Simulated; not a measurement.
# O6Se2Ag6N2, a composed functional: a self-consistent calculation at fixed positions

Program: an electronic-structure code (development build), plane waves with its own PAW datasets. The cell is strained, with displaced atoms. It was generated, and needn't be a real material.

## Input

Lengths are in Å, energies in eV and positions fractional. Keys for the starting density, mixing and convergence are left out.

```yaml
crystal:
  lattice:
    - [4.26758, 2.561894, 3.905229]
    - [-4.145554, 2.507805, 3.803885]
    - [0.01417, -5.038531, 3.834472]
  atoms:
    - { symbol: O, position: [0.19875, 0.131307, 0.876254] }
    - { symbol: O, position: [0.853473, 0.188287, 0.112895] }
    - { symbol: O, position: [0.156758, 0.860126, 0.174229] }
    - { symbol: O, position: [0.373395, 0.643666, 0.682061] }
    - { symbol: O, position: [0.628747, 0.694819, 0.333559] }
    - { symbol: O, position: [0.6547, 0.324201, 0.667748] }
    - { symbol: Se, position: [0.994158, 0.994905, 0.014943] }
    - { symbol: Se, position: [0.504631, 0.512895, 0.511195] }
    - { symbol: Ag, position: [0.019342, 0.822243, 0.52617] }
    - { symbol: Ag, position: [0.514477, 0.963479, 0.818953] }
    - { symbol: Ag, position: [0.836779, 0.553659, 0.943924] }
    - { symbol: Ag, position: [0.031656, 0.339, 0.478507] }
    - { symbol: Ag, position: [0.330552, 0.503393, 0.043629] }
    - { symbol: Ag, position: [0.495302, 0.027555, 0.350865] }
    - { symbol: "N", position: [0.847483, 0.847628, 0.84669] }
    - { symbol: "N", position: [0.328515, 0.362857, 0.389407] }
kpoints:
  mp_grid: { grid: [3, 3, 3], shift: [0.5, 0.5, 0.0] }
magnetization:
  spin_polarized: false
scf:
  occupations: { method: fermi_dirac, width: 0.031 }
  lower_state_search: "off"
hamiltonian:
  pseudopotentials: { kind: paw }
  xc: { exchange: r2scan, correlation: pbesol }
basis:
  ecutwfc: 500
```

## Result

- Free energy: -60817.3394 eV per cell, -3801.0837 eV per atom (its zero depends on the PAW datasets)
- Energy extrapolated to zero smearing: -60817.3394 eV per cell
- Valence electrons: 192
- k-points at the start of the run: 14
- Spin: not polarised

Electrons near each atom are the smooth valence density's integral over a sphere (radii in Å: O 0.95, Se 1.40, Ag 1.40, N 1.02). The spheres may overlap, only waves up to 11 Å⁻¹ are summed, and the values aren't ionic charges.

| Atom | Electrons |
|---|---|
| O 1 | 5.70 |
| O 2 | 5.93 |
| O 3 | 5.84 |
| O 4 | 5.99 |
| O 5 | 5.69 |
| O 6 | 5.68 |
| Se 7 | 17.95 |
| Se 8 | 17.76 |
| Ag 9 | 17.89 |
| Ag 10 | 18.00 |
| Ag 11 | 18.20 |
| Ag 12 | 18.07 |
| Ag 13 | 17.85 |
| Ag 14 | 17.97 |
| N 15 | 5.07 |
| N 16 | 5.07 |

Long-wave Fourier components of the smooth valence density, as its integral over the cell times exp(-iG·r), in electrons:

| h k l | d, Å | Re | Im |
|---|---|---|---|
| 0 0 1 | 6.317 | -2.21 | 4.51 |
| 1 0 0 | 6.292 | -2.11 | -5.06 |
| 0 1 0 | 6.128 | 0.04 | 9.24 |
| 1 1 0 | 4.601 | 1.09 | 1.85 |
| 1 0 1 | 4.571 | 0.89 | 3.96 |
| 0 1 1 | 4.498 | -0.24 | 4.17 |
| 1 0 -1 | 4.353 | 20.7 | 6.42 |
| 0 1 -1 | 4.305 | 16.1 | 5.49 |
| 1 -1 0 | 4.205 | 9.63 | 1.83 |
| 1 1 1 | 3.847 | 6.28 | -4.81 |
| 1 1 -1 | 3.603 | -1.64 | 2.47 |
| 1 -1 1 | 3.505 | 12.8 | -2.07 |
| 1 -1 -1 | 3.496 | -1.50 | 2.65 |
| 0 0 2 | 3.158 | 45.0 | 19.4 |

This state isn't known to be the ground state.
